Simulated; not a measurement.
# Mo4Zr2, PBE: a self-consistent calculation at fixed positions

Program: an electronic-structure code (development build), plane waves with its own PAW datasets. The cell is a known structure type with other elements put in, at an estimated volume. It was generated, and needn't be a real material.

## Input

Lengths are in Å, energies in eV and positions fractional. Keys for the starting density, mixing and convergence are left out.

```yaml
crystal:
  lattice:
    - [0.0, 3.682423, 3.682423]
    - [3.682423, 0.0, 3.682423]
    - [3.682423, 3.682423, 0.0]
  atoms:
    - { symbol: Mo, position: [0.625, 0.625, 0.625] }
    - { symbol: Mo, position: [0.125, 0.625, 0.625] }
    - { symbol: Mo, position: [0.625, 0.625, 0.125] }
    - { symbol: Mo, position: [0.625, 0.125, 0.625] }
    - { symbol: Zr, position: [0.0, 0.0, 0.0] }
    - { symbol: Zr, position: [0.25, 0.25, 0.25] }
kpoints:
  mp_grid: { grid: [4, 4, 4], shift: [0.0, 0.0, 0.0] }
magnetization:
  spin_polarized: false
scf:
  occupations: { method: fermi_dirac }
  lower_state_search: "off"
hamiltonian:
  pseudopotentials: { kind: paw }
  xc: pbe
basis:
  ecutwfc: 420
```

## Result

- Free energy: -28192.0320 eV per cell, -4698.6720 eV per atom (its zero depends on the PAW datasets)
- Energy extrapolated to zero smearing: -28191.9959 eV per cell
- Valence electrons: 80
- k-points at the start of the run: 8
- Spin: not polarised

Electrons near each atom are the smooth valence density's integral over a sphere (radii in Å: Mo 1.40, Zr 1.40). The spheres may overlap, only waves up to 11 Å⁻¹ are summed, and the values aren't ionic charges.

| Atom | Electrons |
|---|---|
| Mo 1 | 13.13 |
| Mo 2 | 13.13 |
| Mo 3 | 13.13 |
| Mo 4 | 13.13 |
| Zr 5 | 10.17 |
| Zr 6 | 10.17 |

Long-wave Fourier components of the smooth valence density, as its integral over the cell times exp(-iG·r), in electrons:

| h k l | d, Å | Re | Im |
|---|---|---|---|
| 0 0 1 | 4.252 | -6.29 | 6.29 |
| 0 1 0 | 4.252 | -6.29 | 6.29 |
| 1 0 0 | 4.252 | -6.29 | 6.29 |
| 1 1 1 | 4.252 | -6.29 | -6.29 |
| 0 1 -1 | 2.604 | 9.85 | 0.00 |
| 1 0 -1 | 2.604 | 9.85 | 0.00 |
| 1 1 2 | 2.604 | 9.85 | 0.00 |
| 1 2 1 | 2.604 | 9.85 | 0.00 |
| 1 -1 0 | 2.604 | 9.85 | 0.00 |
| 2 1 1 | 2.604 | 9.85 | 0.00 |
| 0 1 2 | 2.221 | 11.1 | 11.1 |
| 0 2 1 | 2.221 | 11.1 | 11.1 |
| 1 0 2 | 2.221 | 11.1 | 11.1 |
| 1 1 -1 | 2.221 | 11.1 | -11.1 |

This state isn't known to be the ground state.
